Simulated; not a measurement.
# LiAl2Pt6Cl, PBE: a self-consistent calculation at fixed positions

Program: an electronic-structure code (development build), plane waves with its own PAW datasets. The cell is a known structure type with other elements put in, then strained and with its atoms displaced. It was generated, and needn't be a real material.

## Input

Lengths are in Å, energies in eV and positions fractional. Keys for the starting density, mixing and convergence are left out.

```yaml
crystal:
  lattice:
    - [5.624373, 0.113067, 0.169868]
    - [-2.714267, 4.847894, 0.024613]
    - [0.23837, 0.177504, 7.729787]
  atoms:
    - { symbol: Li, position: [0.985329, 0.998254, 0.002849] }
    - { symbol: Al, position: [0.331724, 0.670279, 0.99872] }
    - { symbol: Al, position: [0.659424, 0.323404, 0.996344] }
    - { symbol: Pt, position: [0.98975, 0.63846, 0.133058] }
    - { symbol: Pt, position: [0.375539, 0.357831, 0.134022] }
    - { symbol: Pt, position: [0.631041, 0.98548, 0.133394] }
    - { symbol: Pt, position: [0.374796, 0.007857, 0.872681] }
    - { symbol: Pt, position: [0.646742, 0.639838, 0.866401] }
    - { symbol: Pt, position: [0.990403, 0.358358, 0.879801] }
    - { symbol: Cl, position: [2.7e-05, 0.998837, 0.489935] }
kpoints:
  mp_grid: { grid: [4, 4, 3], shift: [0.0, 0.5, 0.0] }
magnetization:
  spin_polarized: false
scf:
  occupations: { method: fermi_dirac }
  lower_state_search: "off"
hamiltonian:
  pseudopotentials: { kind: paw }
  xc: pbe
basis:
  ecutwfc: 420
```

## Result

- Free energy: -77481.5673 eV per cell, -7748.1567 eV per atom (its zero depends on the PAW datasets)
- Energy extrapolated to zero smearing: -77481.5116 eV per cell
- Valence electrons: 124
- k-points at the start of the run: 24
- Spin: not polarised

Electrons near each atom are the smooth valence density's integral over a sphere (radii in Å: Li 1.40, Al 1.40, Pt 1.40, Cl 1.28). The spheres may overlap, only waves up to 11 Å⁻¹ are summed, and the values aren't ionic charges.

| Atom | Electrons |
|---|---|
| Li 1 | 4.72 |
| Al 2 | 6.24 |
| Al 3 | 7.35 |
| Pt 4 | 17.35 |
| Pt 5 | 17.43 |
| Pt 6 | 17.40 |
| Pt 7 | 17.46 |
| Pt 8 | 17.42 |
| Pt 9 | 17.48 |
| Cl 10 | 6.01 |

Long-wave Fourier components of the smooth valence density, as its integral over the cell times exp(-iG·r), in electrons:

| h k l | d, Å | Re | Im |
|---|---|---|---|
| 0 0 1 | 7.714 | 69.0 | -1.77 |
| 1 0 0 | 4.952 | -4.33 | 3.77 |
| 0 1 0 | 4.898 | -1.77 | 0.32 |
| 1 -1 0 | 4.793 | -2.17 | -2.36 |
| 1 0 1 | 4.316 | -11.1 | 2.17 |
| 0 1 1 | 4.219 | -8.46 | -0.63 |
| 1 -1 1 | 4.126 | -10.5 | -2.08 |
| 0 1 -1 | 4.056 | -9.55 | -0.31 |
| 1 0 -1 | 4.033 | -8.94 | 2.27 |
| 1 -1 -1 | 4.018 | -9.43 | -0.07 |
| 0 0 2 | 3.857 | 4.97 | 0.68 |
| 1 0 2 | 3.159 | 6.53 | 0.71 |
| 0 1 2 | 3.096 | 6.87 | -0.92 |
| 1 -1 2 | 3.049 | 2.71 | -0.20 |

This state isn't known to be the ground state.
